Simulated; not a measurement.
# Br4Be2, PBE: a self-consistent calculation at fixed positions

Program: an electronic-structure code (development build), plane waves with its own PAW datasets. The cell is a slab in vacuum. It was generated, and needn't be a real material.

## Input

Lengths are in Å, energies in eV and positions fractional. Keys for the starting density, mixing and convergence are left out.

```yaml
crystal:
  lattice:
    - [8.00551, 0.0, 0.0]
    - [-0.374031, 6.467634, 0.0]
    - [0.0, 0.0, 14.159929]
  atoms:
    - { symbol: Br, position: [0.5307, 0.905106, 0.207187] }
    - { symbol: Br, position: [0.31907, 0.44977, 0.189886] }
    - { symbol: Br, position: [0.74902, 0.405758, 0.191544] }
    - { symbol: Br, position: [0.062647, 0.930605, 0.166418] }
    - { symbol: Be, position: [0.007826, 0.952575, 0.010056] }
    - { symbol: Be, position: [0.312925, 0.739399, 0.125142] }
kpoints:
  mp_grid: { grid: [3, 3, 1], shift: [0.0, 0.5, 0.0] }
magnetization:
  spin_polarized: false
scf:
  occupations: { method: methfessel_paxton, width: 0.0902 }
  lower_state_search: "off"
hamiltonian:
  pseudopotentials: { kind: paw }
  xc: pbe
basis:
  ecutwfc: 420
```

## Result

- Free energy: -11315.9341 eV per cell, -1885.9890 eV per atom (its zero depends on the PAW datasets)
- Energy extrapolated to zero smearing: -11315.9275 eV per cell
- Valence electrons: 32
- k-points at the start of the run: 5
- Spin: not polarised

Electrons near each atom are the smooth valence density's integral over a sphere (radii in Å: Br 1.40, Be 1.31). The spheres may overlap, only waves up to 11 Å⁻¹ are summed, and the values aren't ionic charges.

| Atom | Electrons |
|---|---|
| Br 1 | 5.95 |
| Br 2 | 6.03 |
| Br 3 | 5.82 |
| Br 4 | 5.98 |
| Be 5 | 1.15 |
| Be 6 | 1.64 |

Long-wave Fourier components of the smooth valence density, as its integral over the cell times exp(-iG·r), in electrons:

| h k l | d, Å | Re | Im |
|---|---|---|---|
| 0 0 1 | 14.160 | 13.0 | -26.5 |
| 1 0 0 | 7.992 | -2.23 | -1.90 |
| 0 0 2 | 7.080 | -15.7 | -18.1 |
| 1 0 1 | 6.960 | 0.03 | 2.05 |
| 1 0 -1 | 6.960 | 2.38 | -5.22 |
| 0 1 0 | 6.468 | 0.64 | 2.23 |
| 0 1 1 | 5.883 | 2.55 | 1.96 |
| 0 1 -1 | 5.883 | -0.26 | 0.76 |
| 1 0 2 | 5.300 | 2.77 | 0.05 |
| 1 0 -2 | 5.300 | 6.81 | -0.62 |
| 1 -1 0 | 5.176 | 0.43 | -0.58 |
| 1 1 0 | 4.891 | 5.64 | -1.10 |
| 1 -1 1 | 4.861 | 1.46 | -0.50 |
| 1 -1 -1 | 4.861 | 1.24 | -1.79 |

This state isn't known to be the ground state.
